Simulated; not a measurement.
# O12Ge4V4, PBE +U: a self-consistent calculation at fixed positions

Program: an electronic-structure code (development build), plane waves with its own PAW datasets. The cell is a known structure type with other elements put in, at an estimated volume. It was generated, and needn't be a real material.

## Input

Lengths are in Å, energies in eV and positions fractional. Keys for the starting density, mixing and convergence are left out.

```yaml
crystal:
  lattice:
    - [4.8132724, 8.47576268, 0.0]
    - [0.0, 8.47576268, 2.94300061]
    - [4.8132724, 0.0, 2.94300061]
  atoms:
    - { symbol: O, position: [0.06, 0.19, 0.81] }
    - { symbol: O, position: [0.56, 0.69, 0.31] }
    - { symbol: O, position: [0.44, 0.31, 0.69] }
    - { symbol: O, position: [0.94, 0.81, 0.19] }
    - { symbol: O, position: [0.43255, 0.65125, 0.84875] }
    - { symbol: O, position: [0.93255, 0.15125, 0.34875] }
    - { symbol: O, position: [0.06745, 0.84875, 0.65125] }
    - { symbol: O, position: [0.56745, 0.34875, 0.15125] }
    - { symbol: O, position: [0.09875, 0.31745, 0.18255] }
    - { symbol: O, position: [0.59875, 0.81745, 0.68255] }
    - { symbol: O, position: [0.40125, 0.18255, 0.31745] }
    - { symbol: O, position: [0.90125, 0.68255, 0.81745] }
    - { symbol: Ge, position: [0.41215, 0.83785, 0.66215] }
    - { symbol: Ge, position: [0.91215, 0.33785, 0.16215] }
    - { symbol: Ge, position: [0.08785, 0.66215, 0.83785] }
    - { symbol: Ge, position: [0.58785, 0.16215, 0.33785] }
    - { symbol: V, position: [0.25, 0.75, 0.25], spin: 2.0 }
    - { symbol: V, position: [0.75, 0.25, 0.75], spin: 2.0 }
    - { symbol: V, position: [0.0, 0.5, 0.5], spin: 2.0 }
    - { symbol: V, position: [0.5, 0.0, 0.0], spin: 2.0 }
kpoints:
  mp_grid: { grid: [4, 4, 4], shift: [0.5, 0.0, 0.5] }
magnetization:
  spin_polarized: true
scf:
  occupations: { method: fermi_dirac }
  lower_state_search: full
hamiltonian:
  pseudopotentials: { kind: paw }
  xc: pbe
  hubbard:
    projectors: all-electron-ortho-atomic
    sites: [{ species: V, l: d, u_eff: 6.0 }, { species: O, l: p, u_eff: 2.34 }]
basis:
  ecutwfc: 420
```

## Result

- Free energy: -35618.6969 eV per cell, -1780.9348 eV per atom (its zero depends on the PAW datasets)
- Energy extrapolated to zero smearing: -35618.6968 eV per cell
- Valence electrons: 180
- k-points at the start of the run: 32 (the crystal's symmetry wasn't imposed)
- Spin: collinear
- Total spin moment of the cell: about 0.0 μB

Electrons near each atom are the smooth valence density's integral over a sphere (radii in Å: O 0.95, Ge 1.40, V 1.40). The spheres may overlap, only waves up to 11 Å⁻¹ are summed, and the values aren't ionic charges. The spin moments are the program's own, from other spheres that don't overlap.

| Atom | Electrons | Spin moment, μB |
|---|---|---|
| O 1 | 5.83 | 0.00 |
| O 2 | 5.83 | 0.00 |
| O 3 | 5.83 | 0.00 |
| O 4 | 5.83 | 0.00 |
| O 5 | 5.93 | 0.00 |
| O 6 | 5.93 | 0.00 |
| O 7 | 5.93 | 0.00 |
| O 8 | 5.93 | 0.00 |
| O 9 | 5.93 | 0.00 |
| O 10 | 5.93 | 0.00 |
| O 11 | 5.93 | 0.00 |
| O 12 | 5.93 | 0.00 |
| Ge 13 | 15.07 | 0.00 |
| Ge 14 | 15.07 | 0.00 |
| Ge 15 | 15.07 | 0.00 |
| Ge 16 | 15.07 | 0.00 |
| V 17 | 12.76 | 2.09 |
| V 18 | 12.76 | -2.09 |
| V 19 | 12.76 | -2.09 |
| V 20 | 12.76 | 2.09 |

Long-wave Fourier components of the smooth valence density, as its integral over the cell times exp(-iG·r), in electrons:

| h k l | d, Å | Re | Im |
|---|---|---|---|
| 1 0 1 | 4.813 | 5.12 | 0.00 |
| 2 2 0 | 4.238 | -3.60 | 0.00 |
| 0 1 -1 | 4.186 | 25.7 | 0.00 |
| 2 1 1 | 4.186 | -25.7 | 0.00 |
| 1 2 -1 | 3.181 | -85.8 | 0.00 |
| 3 2 1 | 3.181 | -85.8 | 0.00 |
| 0 1 1 | 2.943 | -22.8 | 0.00 |
| 1 1 2 | 2.511 | -42.7 | 0.00 |
| 1 -1 0 | 2.511 | -42.7 | 0.00 |
| 2 3 -1 | 2.437 | 27.0 | 0.00 |
| 4 3 1 | 2.437 | -27.0 | 0.00 |
| 2 1 -1 | 2.417 | 31.3 | 0.00 |
| 2 3 1 | 2.417 | 31.3 | 0.00 |
| 0 0 2 | 2.407 | -41.4 | 0.00 |

This state isn't known to be the ground state.
